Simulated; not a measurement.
# SeSAg6, PBEsol: a self-consistent calculation at fixed positions

Program: an electronic-structure code (development build), plane waves with its own PAW datasets. The cell is a crystal's, with a point defect. It was generated, and needn't be a real material.

## Input

Lengths are in Å, energies in eV and positions fractional. Keys for the starting density, mixing and convergence are left out.

```yaml
crystal:
  lattice:
    - [4.45586, 3.583245, -0.057022]
    - [4.509978, -3.652268, -0.015346]
    - [0.043982, 0.032305, -5.495586]
  atoms:
    - { symbol: Se, position: [0.238003, 0.726544, 0.740393] }
    - { symbol: S, position: [0.727577, 0.223263, 0.216582] }
    - { symbol: Ag, position: [0.47328, 0.529779, 0.982247] }
    - { symbol: Ag, position: [0.505888, 0.485588, 0.488074] }
    - { symbol: Ag, position: [0.693419, 0.964139, 0.736938] }
    - { symbol: Ag, position: [0.318689, 0.00216, 0.220183] }
    - { symbol: Ag, position: [0.994248, 0.642036, 0.260795] }
    - { symbol: Ag, position: [0.022104, 0.302911, 0.737439] }
kpoints:
  mp_grid: { grid: [3, 3, 4], shift: [0.5, 0.0, 0.0] }
magnetization:
  spin_polarized: false
scf:
  occupations: { method: fermi_dirac }
  lower_state_search: "off"
hamiltonian:
  pseudopotentials: { kind: paw }
  xc: pbesol
total_charge: 1
basis:
  ecutwfc: 420
```

## Result

- Free energy: -51449.3335 eV per cell, -6431.1667 eV per atom (its zero depends on the PAW datasets)
- Energy extrapolated to zero smearing: -51449.2973 eV per cell
- Valence electrons: 135
- k-points at the start of the run: 19
- Spin: not polarised

Electrons near each atom are the smooth valence density's integral over a sphere (radii in Å: Se 1.40, S 1.32, Ag 1.40). The spheres may overlap, only waves up to 11 Å⁻¹ are summed, and the values aren't ionic charges.

| Atom | Electrons |
|---|---|
| Se 1 | 15.46 |
| S 2 | 5.18 |
| Ag 3 | 18.46 |
| Ag 4 | 18.25 |
| Ag 5 | 17.71 |
| Ag 6 | 17.73 |
| Ag 7 | 17.74 |
| Ag 8 | 17.73 |

Long-wave Fourier components of the smooth valence density, as its integral over the cell times exp(-iG·r), in electrons:

| h k l | d, Å | Re | Im |
|---|---|---|---|
| 0 1 0 | 5.672 | -17.2 | 11.6 |
| 1 0 0 | 5.588 | -12.2 | -12.7 |
| 0 0 1 | 5.495 | -0.64 | 10.2 |
| 1 1 0 | 4.482 | 15.4 | 1.56 |
| 1 0 1 | 3.956 | -10.9 | -3.27 |
| 0 1 1 | 3.949 | 8.69 | 3.88 |
| 0 1 -1 | 3.945 | -2.51 | 1.27 |
| 1 0 -1 | 3.881 | 5.26 | -6.69 |
| 1 -1 0 | 3.617 | -7.01 | 7.80 |
| 1 1 1 | 3.501 | -2.12 | 6.12 |
| 1 1 -1 | 3.446 | 3.15 | -14.0 |
| 1 -1 1 | 3.038 | -48.7 | 3.20 |
| 1 -1 -1 | 3.005 | 46.8 | 1.78 |
| 0 2 0 | 2.836 | 21.8 | -5.45 |

This state isn't known to be the ground state.
